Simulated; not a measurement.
# AuBa2Sb2, a composed functional: a self-consistent calculation at fixed positions

Program: an electronic-structure code (development build), plane waves with its own PAW datasets. The cell is a known structure type with other elements put in, then strained and with its atoms displaced. It was generated, and needn't be a real material.

## Input

Lengths are in Å, energies in eV and positions fractional. Keys for the starting density, mixing and convergence are left out.

```yaml
crystal:
  lattice:
    - [-2.359325, 3.733866, 4.89599]
    - [4.68849, -0.000127, -0.014533]
    - [2.359122, 3.749248, -4.908034]
  atoms:
    - { symbol: Au, position: [0.002823, 0.979457, 0.972085] }
    - { symbol: Ba, position: [0.76655, 0.226333, 0.305235] }
    - { symbol: Ba, position: [0.291453, 0.744703, 0.710255] }
    - { symbol: Sb, position: [0.705411, 0.512653, 0.729173] }
    - { symbol: Sb, position: [0.30195, 0.529633, 0.323031] }
kpoints:
  mp_grid: { grid: [3, 4, 3], shift: [0.5, 0.0, 0.0] }
magnetization:
  spin_polarized: false
scf:
  occupations: { method: fermi_dirac }
  lower_state_search: "off"
hamiltonian:
  pseudopotentials: { kind: paw }
  xc: { exchange: { b88: 0.75, slater: 0.25 }, correlation: lda }
basis:
  ecutwfc: 420
```

## Result

- Free energy: -38141.0830 eV per cell, -7628.2166 eV per atom (its zero depends on the PAW datasets)
- Energy extrapolated to zero smearing: -38141.0398 eV per cell
- Valence electrons: 69
- k-points at the start of the run: 19
- Spin: not polarised

Electrons near each atom are the smooth valence density's integral over a sphere (radii in Å: Au 1.40, Ba 1.40, Sb 1.40). The spheres may overlap, only waves up to 11 Å⁻¹ are summed, and the values aren't ionic charges.

| Atom | Electrons |
|---|---|
| Au 1 | 17.75 |
| Ba 2 | 7.39 |
| Ba 3 | 7.43 |
| Sb 4 | 13.20 |
| Sb 5 | 13.22 |

Long-wave Fourier components of the smooth valence density, as its integral over the cell times exp(-iG·r), in electrons:

| h k l | d, Å | Re | Im |
|---|---|---|---|
| 0 0 1 | 5.954 | 4.81 | 4.36 |
| 1 0 0 | 5.936 | 7.88 | 0.01 |
| 1 0 -1 | 4.895 | 27.8 | 1.92 |
| 1 -1 -1 | 4.239 | -4.34 | -11.6 |
| 0 1 0 | 4.218 | -7.06 | 4.93 |
| 1 -1 0 | 3.973 | 9.59 | 1.35 |
| 0 1 1 | 3.973 | 10.8 | 1.65 |
| 1 0 1 | 3.741 | 5.57 | 3.31 |
| 1 -1 -2 | 3.095 | 22.0 | -4.14 |
| 2 -1 -1 | 3.090 | 22.0 | -5.47 |
| 0 1 -1 | 3.079 | 23.1 | 0.47 |
| 1 1 0 | 3.074 | 25.3 | -0.36 |
| 1 0 -2 | 2.995 | 10.5 | -6.03 |
| 2 0 -1 | 2.988 | 9.04 | -4.00 |

This state isn't known to be the ground state.
